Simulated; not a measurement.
# Co5RuW2, PBE: a self-consistent calculation at fixed positions

Program: an electronic-structure code (development build), plane waves with its own PAW datasets. The cell is a crystal's, with a point defect. It was generated, and needn't be a real material.

## Input

Lengths are in Å, energies in eV and positions fractional. Keys for the starting density, mixing and convergence are left out.

```yaml
crystal:
  lattice:
    - [2.681193, 4.528913, -0.029546]
    - [-2.687753, 4.5327, -0.019539]
    - [-0.008053, -0.022804, 4.223981]
  atoms:
    - { symbol: Co, position: [0.833964, 0.846378, 0.243034] }
    - { symbol: Co, position: [0.159059, 0.647968, 0.748804] }
    - { symbol: Ru, position: [0.335702, 0.826865, 0.253071] }
    - { symbol: Co, position: [0.164188, 0.178695, 0.735869] }
    - { symbol: Co, position: [0.837271, 0.330321, 0.238067] }
    - { symbol: Co, position: [0.665533, 0.17365, 0.755215] }
    - { symbol: W, position: [0.336358, 0.333095, 0.237534] }
    - { symbol: W, position: [0.664774, 0.662197, 0.753639] }
kpoints:
  mp_grid: { grid: [4, 4, 4], shift: [0.5, 0.0, 0.5] }
magnetization:
  spin_polarized: false
scf:
  occupations: { method: fermi_dirac }
  lower_state_search: "off"
hamiltonian:
  pseudopotentials: { kind: paw }
  xc: pbe
basis:
  ecutwfc: 420
```

## Result

- Free energy: -52279.1973 eV per cell, -6534.8997 eV per atom (its zero depends on the PAW datasets)
- Energy extrapolated to zero smearing: -52279.0565 eV per cell
- Valence electrons: 129
- k-points at the start of the run: 32
- Spin: not polarised

Electrons near each atom are the smooth valence density's integral over a sphere (radii in Å: Co 1.39, Ru 1.40, W 1.40). The spheres may overlap, only waves up to 11 Å⁻¹ are summed, and the values aren't ionic charges.

| Atom | Electrons |
|---|---|
| Co 1 | 17.00 |
| Co 2 | 17.06 |
| Ru 3 | 15.52 |
| Co 4 | 17.03 |
| Co 5 | 17.04 |
| Co 6 | 16.97 |
| W 7 | 12.60 |
| W 8 | 12.57 |

Long-wave Fourier components of the smooth valence density, as its integral over the cell times exp(-iG·r), in electrons:

| h k l | d, Å | Re | Im |
|---|---|---|---|
| 0 1 0 | 4.622 | 0.92 | -4.27 |
| 1 0 0 | 4.616 | 6.07 | 2.14 |
| 1 1 0 | 4.531 | 2.75 | 3.64 |
| 0 0 1 | 4.224 | 1.57 | 2.24 |
| 1 0 -1 | 3.130 | -11.5 | 3.50 |
| 0 1 -1 | 3.122 | -8.66 | 1.83 |
| 0 1 1 | 3.114 | 6.92 | -2.52 |
| 1 1 -1 | 3.106 | 7.50 | 3.12 |
| 1 0 1 | 3.103 | 10.8 | 1.58 |
| 1 1 1 | 3.073 | -6.34 | -0.24 |
| 1 -1 0 | 2.684 | -7.78 | 3.01 |
| 1 2 0 | 2.634 | -13.6 | 0.06 |
| 2 1 0 | 2.631 | -7.99 | 4.07 |
| 0 2 0 | 2.311 | -34.2 | -2.56 |

This state isn't known to be the ground state.
